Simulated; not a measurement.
# O7SrAl2B2, BLYP: a self-consistent calculation at fixed positions

Program: an electronic-structure code (development build), plane waves with its own PAW datasets. The cell is a known structure type with other elements put in, at an estimated volume, with no exact symmetry. It was generated, and needn't be a real material.

## Input

Lengths are in Å, energies in eV and positions fractional. Keys for the starting density, mixing and convergence are left out.

```yaml
crystal:
  lattice:
    - [2.47318156, 4.25622209, -0.00912615]
    - [-2.45044848, 4.24309704, -0.01083458]
    - [-0.00479807, -2.85185346, 7.99019896]
  atoms:
    - { symbol: O, position: [0.515315, 0.497123, 0.495386] }
    - { symbol: O, position: [0.28529, 0.947185, 0.788603] }
    - { symbol: O, position: [0.501845, 0.290204, 0.784952] }
    - { symbol: O, position: [0.943974, 0.520808, 0.80846] }
    - { symbol: O, position: [0.519647, 0.999509, 0.197313] }
    - { symbol: O, position: [0.055031, 0.642238, 0.186598] }
    - { symbol: O, position: [0.657779, 0.517557, 0.214271] }
    - { symbol: Sr, position: [0.016326, 0.006302, 0.007574] }
    - { symbol: Al, position: [0.589773, 0.557389, 0.69961] }
    - { symbol: Al, position: [0.445209, 0.406438, 0.287795] }
    - { symbol: B, position: [0.767727, 0.703614, 0.214163] }
    - { symbol: B, position: [0.269256, 0.238873, 0.790984] }
kpoints:
  mp_grid: { grid: [4, 4, 3], shift: [0.0, 0.5, 0.0] }
magnetization:
  spin_polarized: false
scf:
  occupations: { method: fermi_dirac }
  lower_state_search: "off"
hamiltonian:
  pseudopotentials: { kind: paw }
  xc: blyp
basis:
  ecutwfc: 420
```

## Result

- Free energy: -8953.5996 eV per cell, -746.1333 eV per atom (its zero depends on the PAW datasets)
- Energy extrapolated to zero smearing: -8953.5996 eV per cell
- Valence electrons: 64
- k-points at the start of the run: 24
- Spin: not polarised

Electrons near each atom are the smooth valence density's integral over a sphere (radii in Å: O 0.95, Sr 1.40, Al 1.40, B 1.15). The spheres may overlap, only waves up to 11 Å⁻¹ are summed, and the values aren't ionic charges.

| Atom | Electrons |
|---|---|
| O 1 | 5.91 |
| O 2 | 5.93 |
| O 3 | 5.96 |
| O 4 | 5.90 |
| O 5 | 5.97 |
| O 6 | 5.97 |
| O 7 | 6.09 |
| Sr 8 | 8.03 |
| Al 9 | 4.53 |
| Al 10 | 4.70 |
| B 11 | 5.89 |
| B 12 | 5.09 |

Long-wave Fourier components of the smooth valence density, as its integral over the cell times exp(-iG·r), in electrons:

| h k l | d, Å | Re | Im |
|---|---|---|---|
| 0 0 1 | 7.984 | 12.8 | -0.39 |
| 1 0 0 | 4.203 | -5.69 | 0.13 |
| 1 1 -1 | 4.188 | -6.60 | -0.76 |
| 0 1 0 | 4.183 | -6.18 | 1.43 |
| 1 0 -1 | 4.024 | 3.13 | -2.54 |
| 0 1 -1 | 4.009 | 1.03 | -1.10 |
| 1 1 0 | 3.999 | 1.63 | -1.88 |
| 0 0 2 | 3.992 | -18.9 | -1.38 |
| 1 0 1 | 3.474 | 18.9 | 0.00 |
| 1 1 -2 | 3.473 | 15.0 | -0.41 |
| 0 1 1 | 3.461 | 17.7 | 3.08 |
| 1 0 -2 | 3.190 | 2.53 | -0.70 |
| 0 1 -2 | 3.184 | -0.69 | -0.13 |
| 1 1 1 | 3.171 | -1.54 | 0.89 |

This state isn't known to be the ground state.
